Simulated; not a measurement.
# La2Si4As4, PBE: a self-consistent calculation at fixed positions

Program: an electronic-structure code (development build), plane waves with its own PAW datasets. The cell is disordered. It was generated, and needn't be a real material.

## Input

Lengths are in Å, energies in eV and positions fractional. Keys for the starting density, mixing and convergence are left out.

```yaml
crystal:
  lattice:
    - [6.019288, 1.682721, 0.232633]
    - [0.404895, 6.279071, 2.320341]
    - [-1.130816, 0.644921, 6.17245]
  atoms:
    - { symbol: La, position: [0.207052, 0.777903, 0.261984] }
    - { symbol: La, position: [0.526775, 0.579334, 0.890103] }
    - { symbol: Si, position: [0.673733, 0.800926, 0.434857] }
    - { symbol: Si, position: [0.651035, 0.322233, 0.591248] }
    - { symbol: Si, position: [0.006342, 0.427301, 0.773175] }
    - { symbol: Si, position: [0.124692, 0.074637, 0.709588] }
    - { symbol: As, position: [0.908235, 0.799096, 0.816753] }
    - { symbol: As, position: [0.831806, 0.11293, 0.374293] }
    - { symbol: As, position: [0.663937, 0.044089, 0.008012] }
    - { symbol: As, position: [0.898942, 0.482047, 0.337517] }
kpoints:
  mp_grid: { grid: [3, 3, 4], shift: [0.0, 0.0, 0.5] }
magnetization:
  spin_polarized: false
scf:
  occupations: { method: gaussian, width: 0.046 }
  lower_state_search: "off"
hamiltonian:
  pseudopotentials: { kind: paw }
  xc: pbe
basis:
  ecutwfc: 420
```

## Result

- Free energy: -34466.4752 eV per cell, -3446.6475 eV per atom (its zero depends on the PAW datasets)
- Energy extrapolated to zero smearing: -34466.4716 eV per cell
- Valence electrons: 98
- k-points at the start of the run: 18
- Spin: not polarised

Electrons near each atom are the smooth valence density's integral over a sphere (radii in Å: La 1.40, Si 1.40, As 1.40). The spheres may overlap, only waves up to 11 Å⁻¹ are summed, and the values aren't ionic charges.

| Atom | Electrons |
|---|---|
| La 1 | 8.29 |
| La 2 | 8.31 |
| Si 3 | 3.51 |
| Si 4 | 3.44 |
| Si 5 | 3.35 |
| Si 6 | 3.43 |
| As 7 | 14.23 |
| As 8 | 14.40 |
| As 9 | 14.19 |
| As 10 | 14.31 |

Long-wave Fourier components of the smooth valence density, as its integral over the cell times exp(-iG·r), in electrons:

| h k l | d, Å | Re | Im |
|---|---|---|---|
| 1 0 0 | 5.672 | 17.5 | 34.2 |
| 0 1 0 | 5.542 | 7.61 | 8.00 |
| 0 0 1 | 5.476 | 2.69 | -6.14 |
| 0 1 1 | 5.440 | -0.93 | 10.5 |
| 1 1 0 | 5.159 | 7.59 | 13.0 |
| 1 0 -1 | 4.662 | -17.4 | 5.90 |
| 1 1 1 | 4.180 | -13.1 | 9.36 |
| 1 -1 -1 | 3.714 | -2.45 | -23.9 |
| 1 0 1 | 3.474 | -9.65 | -4.11 |
| 1 1 -1 | 3.438 | 3.87 | 18.9 |
| 1 -1 0 | 3.339 | -10.3 | 5.05 |
| 1 2 1 | 3.215 | -8.74 | -8.72 |
| 0 1 -1 | 3.194 | 17.8 | 5.91 |
| 0 2 1 | 3.173 | -4.93 | -11.8 |

This state isn't known to be the ground state.
